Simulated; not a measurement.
# Pb4Mg4Ba2, r2SCAN: a self-consistent calculation at fixed positions

Program: an electronic-structure code (development build), plane waves with its own PAW datasets. The cell is strained, with displaced atoms. It was generated, and needn't be a real material.

## Input

Lengths are in Å, energies in eV and positions fractional. Keys for the starting density, mixing and convergence are left out.

```yaml
crystal:
  lattice:
    - [5.04004, 0.006134, 0.001378]
    - [0.006134, 5.015771, -0.027895]
    - [0.003338, -0.067561, 12.230235]
  atoms:
    - { symbol: Pb, position: [0.033164, 0.534617, 0.857359] }
    - { symbol: Pb, position: [0.497505, 0.97884, 0.121272] }
    - { symbol: Mg, position: [0.109631, 0.03939, 0.015] }
    - { symbol: Mg, position: [0.567224, 0.453088, 0.982744] }
    - { symbol: Mg, position: [0.989401, 0.425102, 0.653526] }
    - { symbol: Mg, position: [0.536489, 0.014481, 0.409434] }
    - { symbol: Ba, position: [0.940744, 0.537951, 0.264248] }
    - { symbol: Ba, position: [0.452756, 0.984039, 0.780454] }
    - { symbol: Pb, position: [0.953785, 0.029652, 0.519783] }
    - { symbol: Pb, position: [0.479714, 0.575489, 0.494939] }
kpoints:
  mp_grid: { grid: [4, 4, 2], shift: [0.5, 0.5, 0.0] }
magnetization:
  spin_polarized: false
scf:
  occupations: { method: fermi_dirac, width: 0.127 }
  lower_state_search: "off"
hamiltonian:
  pseudopotentials: { kind: paw }
  xc: r2scan
basis:
  ecutwfc: 500
```

## Result

- Free energy: -67319.5998 eV per cell, -6731.9600 eV per atom (its zero depends on the PAW datasets)
- Energy extrapolated to zero smearing: -67319.5044 eV per cell
- Valence electrons: 116
- k-points at the start of the run: 16
- Spin: not polarised

Electrons near each atom are the smooth valence density's integral over a sphere (radii in Å: Pb 1.40, Mg 1.40, Ba 1.40). The spheres may overlap, only waves up to 11 Å⁻¹ are summed, and the values aren't ionic charges.

| Atom | Electrons |
|---|---|
| Pb 1 | 12.29 |
| Pb 2 | 12.24 |
| Mg 3 | 9.05 |
| Mg 4 | 8.86 |
| Mg 5 | 9.05 |
| Mg 6 | 9.15 |
| Ba 7 | 7.32 |
| Ba 8 | 7.38 |
| Pb 9 | 12.22 |
| Pb 10 | 12.18 |

Long-wave Fourier components of the smooth valence density, as its integral over the cell times exp(-iG·r), in electrons:

| h k l | d, Å | Re | Im |
|---|---|---|---|
| 0 0 1 | 12.230 | -2.06 | 5.22 |
| 0 0 2 | 6.115 | 25.3 | 1.61 |
| 1 0 0 | 5.040 | -1.82 | 0.31 |
| 0 1 0 | 5.016 | 2.39 | -0.20 |
| 1 0 1 | 4.661 | 3.40 | 8.19 |
| 1 0 -1 | 4.659 | -6.24 | -23.2 |
| 0 1 -1 | 4.659 | -3.90 | 12.3 |
| 0 1 1 | 4.622 | 2.42 | -16.5 |
| 0 0 3 | 4.077 | -11.6 | -5.52 |
| 0 1 -2 | 3.899 | 13.6 | 7.19 |
| 1 0 2 | 3.890 | -10.3 | -1.85 |
| 1 0 -2 | 3.888 | -10.2 | 2.31 |
| 0 1 2 | 3.857 | 4.69 | -12.3 |
| 1 1 0 | 3.559 | -9.78 | -10.6 |

This state isn't known to be the ground state.
